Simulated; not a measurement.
# Al2Ag2Te4, r2SCAN: a self-consistent calculation at fixed positions

Program: an electronic-structure code (development build), plane waves with its own PAW datasets. The cell is strained, with displaced atoms. It was generated, and needn't be a real material.

## Input

Lengths are in Å, energies in eV and positions fractional. Keys for the starting density, mixing and convergence are left out.

```yaml
crystal:
  lattice:
    - [0.008217, 6.317727, 0.0945]
    - [6.428869, 0.008217, -0.194583]
    - [3.401351, 3.074191, -5.959115]
  atoms:
    - { symbol: Al, position: [0.519398, 0.509478, 0.997709] }
    - { symbol: Al, position: [0.250656, 0.758253, 0.499248] }
    - { symbol: Ag, position: [0.98282, 0.998952, 0.997101] }
    - { symbol: Ag, position: [0.761599, 0.243149, 0.495241] }
    - { symbol: Te, position: [0.366101, 0.386465, 0.756876] }
    - { symbol: Te, position: [0.626533, 0.136505, 0.241425] }
    - { symbol: Te, position: [0.872802, 0.853089, 0.749815] }
    - { symbol: Te, position: [0.141086, 0.633322, 0.252833] }
kpoints:
  mp_grid: { grid: [3, 4, 3], shift: [0.5, 0.5, 0.5] }
magnetization:
  spin_polarized: false
scf:
  occupations: { method: fermi_dirac }
  lower_state_search: "off"
hamiltonian:
  pseudopotentials: { kind: paw }
  xc: r2scan
basis:
  ecutwfc: 500
```

## Result

- Free energy: -44271.0600 eV per cell, -5533.8825 eV per atom (its zero depends on the PAW datasets)
- Energy extrapolated to zero smearing: -44271.0600 eV per cell
- Valence electrons: 108
- k-points at the start of the run: 18
- Spin: not polarised

Electrons near each atom are the smooth valence density's integral over a sphere (radii in Å: Al 1.40, Ag 1.40, Te 1.40). The spheres may overlap, only waves up to 11 Å⁻¹ are summed, and the values aren't ionic charges.

| Atom | Electrons |
|---|---|
| Al 1 | 2.08 |
| Al 2 | 2.01 |
| Ag 3 | 18.11 |
| Ag 4 | 18.10 |
| Te 5 | 14.21 |
| Te 6 | 14.27 |
| Te 7 | 14.32 |
| Te 8 | 14.21 |

Long-wave Fourier components of the smooth valence density, as the integral over the cell of the density times exp(-iG·r), in electrons:

| h k l | d, Å | Re | Im |
|---|---|---|---|
| 0 0 1 | 5.899 | 1.07 | -0.16 |
| 0 1 1 | 5.790 | 11.8 | 12.5 |
| 1 0 0 | 5.639 | 15.6 | 15.7 |
| 1 0 1 | 5.500 | 12.6 | -11.1 |
| 0 1 0 | 5.499 | 13.4 | -13.0 |
| 1 1 1 | 4.511 | -0.18 | -1.68 |
| 1 -1 0 | 4.493 | -0.13 | 3.14 |
| 1 -1 -1 | 3.691 | 30.5 | -44.8 |
| 1 1 2 | 3.621 | 28.7 | -40.8 |
| 1 1 0 | 3.547 | 30.6 | 43.6 |
| 1 -1 1 | 3.469 | 28.9 | 42.4 |
| 0 1 2 | 3.449 | 15.8 | -15.6 |
| 1 0 -1 | 3.384 | 11.2 | -12.5 |
| 1 0 2 | 3.294 | 15.0 | 16.2 |

This state isn't known to be the ground state.
